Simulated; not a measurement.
# As2C6N6, PBE: a self-consistent calculation at fixed positions

Program: an electronic-structure code (development build), plane waves with its own PAW datasets. The cell is disordered. It was generated, and needn't be a real material.

## Input

Lengths are in Å, energies in eV and positions fractional. Keys for the starting density, mixing and convergence are left out.

```yaml
crystal:
  lattice:
    - [6.981632, -1.742493, -0.87582]
    - [-0.41268, 7.314674, -0.388544]
    - [0.246566, 1.992145, 5.380432]
  atoms:
    - { symbol: As, position: [0.266568, 0.252003, 0.403673] }
    - { symbol: As, position: [0.722185, 0.05855, 0.594025] }
    - { symbol: C, position: [0.927869, 0.731218, 0.777712] }
    - { symbol: C, position: [0.269663, 0.953461, 0.893994] }
    - { symbol: "N", position: [0.627817, 0.385806, 0.148305] }
    - { symbol: "N", position: [0.158799, 0.823982, 0.429209] }
    - { symbol: C, position: [0.021162, 0.443225, 0.585921] }
    - { symbol: C, position: [0.986252, 0.032561, 0.056692] }
    - { symbol: "N", position: [0.796413, 0.689544, 0.309377] }
    - { symbol: "N", position: [0.957879, 0.382494, 0.041702] }
    - { symbol: "N", position: [0.584751, 0.519156, 0.671811] }
    - { symbol: "N", position: [0.624382, 0.054794, 0.076703] }
    - { symbol: C, position: [0.324956, 0.631515, 0.824664] }
    - { symbol: C, position: [0.402678, 0.696863, 0.26661] }
kpoints:
  mp_grid: { grid: [3, 3, 4], shift: [0.0, 0.0, 0.0] }
magnetization:
  spin_polarized: false
scf:
  occupations: { method: fermi_dirac }
  lower_state_search: "off"
hamiltonian:
  pseudopotentials: { kind: paw }
  xc: pbe
basis:
  ecutwfc: 420
```

## Result

- Free energy: -13452.1983 eV per cell, -960.8713 eV per atom (its zero depends on the PAW datasets)
- Energy extrapolated to zero smearing: -13451.9757 eV per cell
- Valence electrons: 84
- k-points at the start of the run: 19
- Spin: not polarised

Electrons near each atom are the smooth valence density's integral over a sphere (radii in Å: As 1.40, C 1.06, N 1.02). The spheres may overlap, only waves up to 11 Å⁻¹ are summed, and the values aren't ionic charges.

| Atom | Electrons |
|---|---|
| As 1 | 13.23 |
| As 2 | 13.20 |
| C 3 | 2.79 |
| C 4 | 2.83 |
| N 5 | 4.01 |
| N 6 | 4.07 |
| C 7 | 2.81 |
| C 8 | 2.82 |
| N 9 | 4.01 |
| N 10 | 4.04 |
| N 11 | 4.03 |
| N 12 | 4.06 |
| C 13 | 2.80 |
| C 14 | 2.80 |

Long-wave Fourier components of the smooth valence density, as its integral over the cell times exp(-iG·r), in electrons:

| h k l | d, Å | Re | Im |
|---|---|---|---|
| 1 0 0 | 6.922 | -0.72 | 3.28 |
| 0 1 0 | 6.779 | 5.21 | -8.70 |
| 1 -1 0 | 5.615 | 1.67 | 3.64 |
| 0 0 1 | 5.473 | -13.5 | -3.52 |
| 0 1 1 | 4.942 | -8.98 | 8.50 |
| 1 -1 -1 | 4.621 | -2.30 | 4.87 |
| 1 0 -1 | 4.464 | 9.20 | 2.53 |
| 1 1 0 | 4.322 | -2.12 | 8.21 |
| 1 0 1 | 4.140 | -5.86 | 4.39 |
| 0 1 -1 | 3.797 | 1.69 | 1.99 |
| 1 1 1 | 3.608 | 2.79 | -3.20 |
| 1 -1 1 | 3.463 | -13.8 | -11.1 |
| 2 -1 0 | 3.462 | -8.56 | -12.7 |
| 2 0 0 | 3.461 | -17.0 | -4.73 |

This state isn't known to be the ground state.
